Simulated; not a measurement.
# Cs2Cl6Re, PBE: a self-consistent calculation at fixed positions

Program: an electronic-structure code (development build), plane waves with its own PAW datasets. The cell is strained, with displaced atoms. It was generated, and needn't be a real material.

## Input

Lengths are in Å, energies in eV and positions fractional. Keys for the starting density, mixing and convergence are left out.

```yaml
crystal:
  lattice:
    - [-0.026813, 5.039696, 5.089165]
    - [5.192043, -0.064342, 5.126694]
    - [5.103361, 4.988544, 0.024339]
  atoms:
    - { symbol: Cs, position: [0.265134, 0.227003, 0.280199] }
    - { symbol: Cs, position: [0.775879, 0.755425, 0.761213] }
    - { symbol: Cl, position: [0.8416, 0.179165, 0.178926] }
    - { symbol: Cl, position: [0.215668, 0.779387, 0.230658] }
    - { symbol: Cl, position: [0.25841, 0.734342, 0.750307] }
    - { symbol: Cl, position: [0.728529, 0.262932, 0.745109] }
    - { symbol: Cl, position: [0.231425, 0.208949, 0.822472] }
    - { symbol: Cl, position: [0.77479, 0.777334, 0.22532] }
    - { symbol: Re, position: [0.009257, 0.99743, 0.966076] }
kpoints:
  mp_grid: { grid: [3, 3, 3], shift: [0.0, 0.5, 0.5] }
magnetization:
  spin_polarized: false
scf:
  occupations: { method: fermi_dirac }
  lower_state_search: "off"
hamiltonian:
  pseudopotentials: { kind: paw }
  xc: pbe
basis:
  ecutwfc: 420
```

## Result

- Free energy: -28695.8910 eV per cell, -3188.4323 eV per atom (its zero depends on the PAW datasets)
- Energy extrapolated to zero smearing: -28695.7035 eV per cell
- Valence electrons: 75
- k-points at the start of the run: 14
- Spin: not polarised

Electrons near each atom are the smooth valence density's integral over a sphere (radii in Å: Cs 1.40, Cl 1.28, Re 1.40). The spheres may overlap, only waves up to 11 Å⁻¹ are summed, and the values aren't ionic charges.

| Atom | Electrons |
|---|---|
| Cs 1 | 6.69 |
| Cs 2 | 6.70 |
| Cl 3 | 6.57 |
| Cl 4 | 6.27 |
| Cl 5 | 6.21 |
| Cl 6 | 6.18 |
| Cl 7 | 6.33 |
| Cl 8 | 6.28 |
| Re 9 | 13.93 |

Long-wave Fourier components of the smooth valence density, as the integral over the cell of the density times exp(-iG·r), in electrons:

| h k l | d, Å | Re | Im |
|---|---|---|---|
| 0 1 0 | 5.962 | 18.7 | 0.92 |
| 1 0 0 | 5.905 | 17.8 | -1.71 |
| 1 1 1 | 5.863 | 13.9 | 2.61 |
| 0 0 1 | 5.827 | 17.9 | 2.87 |
| 0 1 1 | 5.160 | 12.9 | -3.09 |
| 1 1 0 | 5.096 | 11.8 | 0.14 |
| 1 0 1 | 5.045 | 11.2 | -0.77 |
| 1 -1 0 | 3.649 | 11.4 | -1.03 |
| 1 2 1 | 3.648 | 10.4 | -2.51 |
| 1 0 -1 | 3.604 | 11.6 | 1.23 |
| 0 1 -1 | 3.590 | 10.0 | 0.40 |
| 2 1 1 | 3.581 | 8.82 | -3.96 |
| 1 1 2 | 3.567 | 8.54 | -6.19 |
| 0 2 1 | 3.132 | 5.92 | -0.97 |

This state isn't known to be the ground state.
